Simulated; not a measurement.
# Sb2Cd2Br2S4, r2SCAN: a self-consistent calculation at fixed positions

Program: an electronic-structure code (development build), plane waves with its own PAW datasets. The cell is a known structure type with other elements put in, at an estimated volume, with no exact symmetry. It was generated, and needn't be a real material.

## Input

Lengths are in Å, energies in eV and positions fractional. Keys for the starting density, mixing and convergence are left out.

```yaml
crystal:
  lattice:
    - [0.00225349, 3.93292858, 0.01632137]
    - [6.45746556, -1.96275539, -0.01206202]
    - [0.19267314, -0.0399979, -9.63751765]
  atoms:
    - { symbol: Sb, position: [0.282302, 0.582964, 0.306226] }
    - { symbol: Sb, position: [0.69723, 0.426072, 0.68813] }
    - { symbol: Cd, position: [0.979789, 0.998674, 0.999634] }
    - { symbol: Cd, position: [0.010923, 0.000387, 0.501932] }
    - { symbol: Br, position: [0.368866, 0.725275, 0.922512] }
    - { symbol: Br, position: [0.619314, 0.274966, 0.072408] }
    - { symbol: S, position: [0.361939, 0.705369, 0.551619] }
    - { symbol: S, position: [0.657364, 0.293221, 0.446598] }
    - { symbol: S, position: [0.90724, 0.825165, 0.256615] }
    - { symbol: S, position: [0.080817, 0.178859, 0.738817] }
kpoints:
  mp_grid: { grid: [5, 3, 2], shift: [0.0, 0.5, 0.5] }
magnetization:
  spin_polarized: false
scf:
  occupations: { method: fermi_dirac }
  lower_state_search: "off"
hamiltonian:
  pseudopotentials: { kind: paw }
  xc: r2scan
basis:
  ecutwfc: 500
```

## Result

- Free energy: -38749.8616 eV per cell, -3874.9862 eV per atom (its zero depends on the PAW datasets)
- Energy extrapolated to zero smearing: -38749.8615 eV per cell
- Valence electrons: 108
- k-points at the start of the run: 15
- Spin: not polarised

Electrons near each atom are the smooth valence density's integral over a sphere (radii in Å: Sb 1.40, Cd 1.40, Br 1.40, S 1.32). The spheres may overlap, only waves up to 11 Å⁻¹ are summed, and the values aren't ionic charges.

| Atom | Electrons |
|---|---|
| Sb 1 | 12.92 |
| Sb 2 | 12.92 |
| Cd 3 | 18.59 |
| Cd 4 | 18.62 |
| Br 5 | 6.11 |
| Br 6 | 6.11 |
| S 7 | 5.33 |
| S 8 | 5.32 |
| S 9 | 5.38 |
| S 10 | 5.37 |

Long-wave Fourier components of the smooth valence density, as the integral over the cell of the density times exp(-iG·r), in electrons:

| h k l | d, Å | Re | Im |
|---|---|---|---|
| 0 0 1 | 9.637 | -9.74 | 0.21 |
| 0 1 0 | 6.457 | 13.1 | 0.66 |
| 0 1 1 | 5.416 | 19.8 | 0.17 |
| 0 1 -1 | 5.314 | -2.82 | 0.24 |
| 0 0 2 | 4.819 | 20.5 | -0.92 |
| 0 1 2 | 3.901 | 29.2 | -0.42 |
| 0 1 -2 | 3.824 | 48.2 | -0.93 |
| 1 0 0 | 3.764 | 21.1 | 0.81 |
| 1 -1 0 | 3.761 | 22.7 | 0.77 |
| 1 -1 -1 | 3.520 | -8.85 | 1.00 |
| 1 0 -1 | 3.508 | 10.7 | 3.18 |
| 1 0 1 | 3.503 | -9.62 | 1.54 |
| 1 -1 1 | 3.487 | 10.9 | 4.31 |
| 0 2 0 | 3.229 | 23.5 | -0.36 |

This state isn't known to be the ground state.
